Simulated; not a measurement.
# MgS2, r2SCAN: a self-consistent calculation at fixed positions

Program: an electronic-structure code (development build), plane waves with its own PAW datasets. The system is an isolated atom, molecule or cluster in a periodic box.

## Input

Lengths are in Å, energies in eV and positions fractional. Keys for the starting density, mixing and convergence are left out.

```yaml
crystal:
  lattice:
    - [11.604085, 0.0, 0.0]
    - [0.0, 11.604085, 0.0]
    - [0.0, 0.0, 11.604085]
  atoms:
    - { symbol: Mg, position: [0.5, 0.5, 0.5] }
    - { symbol: S, position: [0.5, 0.5, 0.689695422] }
    - { symbol: S, position: [0.5, 0.5, 0.310304578] }
kpoints:
  mp_grid: { grid: [1, 1, 1], shift: [0.0, 0.0, 0.0] }
magnetization:
  spin_polarized: false
scf:
  occupations: { method: fermi_dirac }
  lower_state_search: "off"
hamiltonian:
  pseudopotentials: { kind: paw }
  xc: r2scan
basis:
  ecutwfc: 500
```

## Result

- Free energy: -3735.0887 eV per cell, -1245.0296 eV per atom (its zero depends on the PAW datasets)
- Energy extrapolated to zero smearing: -3734.8863 eV per cell
- Valence electrons: 22
- k-points at the start of the run: 1
- Spin: not polarised

Electrons near each atom are the smooth valence density's integral over a sphere (radii in Å: Mg 1.40, S 1.32). The spheres may overlap, only waves up to 11 Å⁻¹ are summed, and the values aren't ionic charges.

| Atom | Electrons |
|---|---|
| Mg 1 | 9.21 |
| S 2 | 5.06 |
| S 3 | 5.06 |

Long-wave Fourier components of the smooth valence density, as its integral over the cell times exp(-iG·r), in electrons:

| h k l | d, Å | Re | Im |
|---|---|---|---|
| 0 0 1 | 11.604 | -13.5 | 0.00 |
| 0 1 0 | 11.604 | -21.0 | 0.00 |
| 1 0 0 | 11.604 | -21.0 | 0.00 |
| 0 1 1 | 8.205 | 13.1 | 0.00 |
| 0 1 -1 | 8.205 | 13.1 | 0.00 |
| 1 0 1 | 8.205 | 13.1 | 0.00 |
| 1 0 -1 | 8.205 | 13.1 | 0.00 |
| 1 1 0 | 8.205 | 20.1 | 0.00 |
| 1 -1 0 | 8.205 | 20.1 | 0.00 |
| 1 1 1 | 6.700 | -12.6 | 0.00 |
| 1 1 -1 | 6.700 | -12.6 | 0.00 |
| 1 -1 1 | 6.700 | -12.6 | 0.00 |
| 1 -1 -1 | 6.700 | -12.6 | 0.00 |
| 0 0 2 | 5.802 | 1.29 | 0.00 |

This state isn't known to be the ground state.
